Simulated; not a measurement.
# NbK2Cl6, PBE +U with spin-orbit coupling: a self-consistent calculation at fixed positions

Program: an electronic-structure code (development build), plane waves with its own PAW datasets. The cell is a known structure type with other elements put in, at an estimated volume. It was generated, and needn't be a real material.

## Input

Lengths are in Å, energies in eV and positions fractional. Keys for the starting density, mixing and convergence are left out.

```yaml
crystal:
  lattice:
    - [0.0, 4.97406578, 4.97406578]
    - [4.97406578, 0.0, 4.97406578]
    - [4.97406578, 4.97406578, 0.0]
  atoms:
    - { symbol: Nb, position: [0.0, 0.0, 0.0] }
    - { symbol: K, position: [0.25, 0.25, 0.25] }
    - { symbol: K, position: [0.75, 0.75, 0.75] }
    - { symbol: Cl, position: [0.761449519, 0.238550481, 0.238550481] }
    - { symbol: Cl, position: [0.238550481, 0.761449519, 0.761449519] }
    - { symbol: Cl, position: [0.238550481, 0.761449519, 0.238550481] }
    - { symbol: Cl, position: [0.761449519, 0.238550481, 0.761449519] }
    - { symbol: Cl, position: [0.238550481, 0.238550481, 0.761449519] }
    - { symbol: Cl, position: [0.761449519, 0.761449519, 0.238550481] }
kpoints:
  mp_grid: { grid: [3, 3, 3], shift: [0.0, 0.0, 0.0] }
magnetization:
  noncollinear: true
  spin_orbit: true
scf:
  occupations: { method: gaussian, width: 0.0546 }
hamiltonian:
  pseudopotentials: { kind: paw_fr }
  xc: pbe
  hubbard:
    projectors: all-electron-ortho-atomic
    sites: [{ species: Nb, l: d, u_eff: 3.18 }]
basis:
  ecutwfc: 420
```

## Result

- Free energy: -14116.8085 eV per cell, -1568.5343 eV per atom (its zero depends on the PAW datasets)
- Energy extrapolated to zero smearing: -14116.8037 eV per cell
- Valence electrons: 73
- k-points at the start of the run: 14 (the crystal's symmetry wasn't imposed)
- Spin: spinor wavefunctions, with every site's spin moment under 0.01 μB

Electrons near each atom are the smooth valence density's integral over a sphere (radii in Å: Nb 1.40, K 1.40, Cl 1.28). The spheres may overlap, only waves up to 11 Å⁻¹ are summed, and the values aren't ionic charges.

| Atom | Electrons |
|---|---|
| Nb 1 | 11.42 |
| K 2 | 7.78 |
| K 3 | 7.78 |
| Cl 4 | 6.28 |
| Cl 5 | 6.28 |
| Cl 6 | 6.28 |
| Cl 7 | 6.28 |
| Cl 8 | 6.28 |
| Cl 9 | 6.28 |

Eigenvalues of the Hubbard occupation matrices (spin and orbital together):

- Nb 1 4d: 0.21 0.21 0.21 0.21 0.37 0.37 0.38 0.38 0.63 0.63

Long-wave Fourier components of the smooth valence density, as its integral over the cell times exp(-iG·r), in electrons:

| h k l | d, Å | Re | Im |
|---|---|---|---|
| 0 0 1 | 5.744 | 12.9 | 0.00 |
| 0 1 0 | 5.744 | 12.9 | 0.00 |
| 1 0 0 | 5.744 | 12.9 | 0.00 |
| 1 1 1 | 5.744 | 12.9 | 0.00 |
| 0 1 1 | 4.974 | 7.11 | 0.00 |
| 1 0 1 | 4.974 | 7.05 | 0.00 |
| 1 1 0 | 4.974 | 7.13 | 0.00 |
| 0 1 -1 | 3.517 | 10.7 | 0.00 |
| 1 0 -1 | 3.517 | 10.7 | 0.00 |
| 1 1 2 | 3.517 | 10.7 | 0.00 |
| 1 2 1 | 3.517 | 10.7 | 0.00 |
| 1 -1 0 | 3.517 | 10.7 | 0.00 |
| 2 1 1 | 3.517 | 10.7 | 0.00 |
| 0 1 2 | 2.999 | 6.13 | 0.00 |

A later search on this cell and these settings reached a state 66 meV per atom lower, so the state above isn't the ground state.
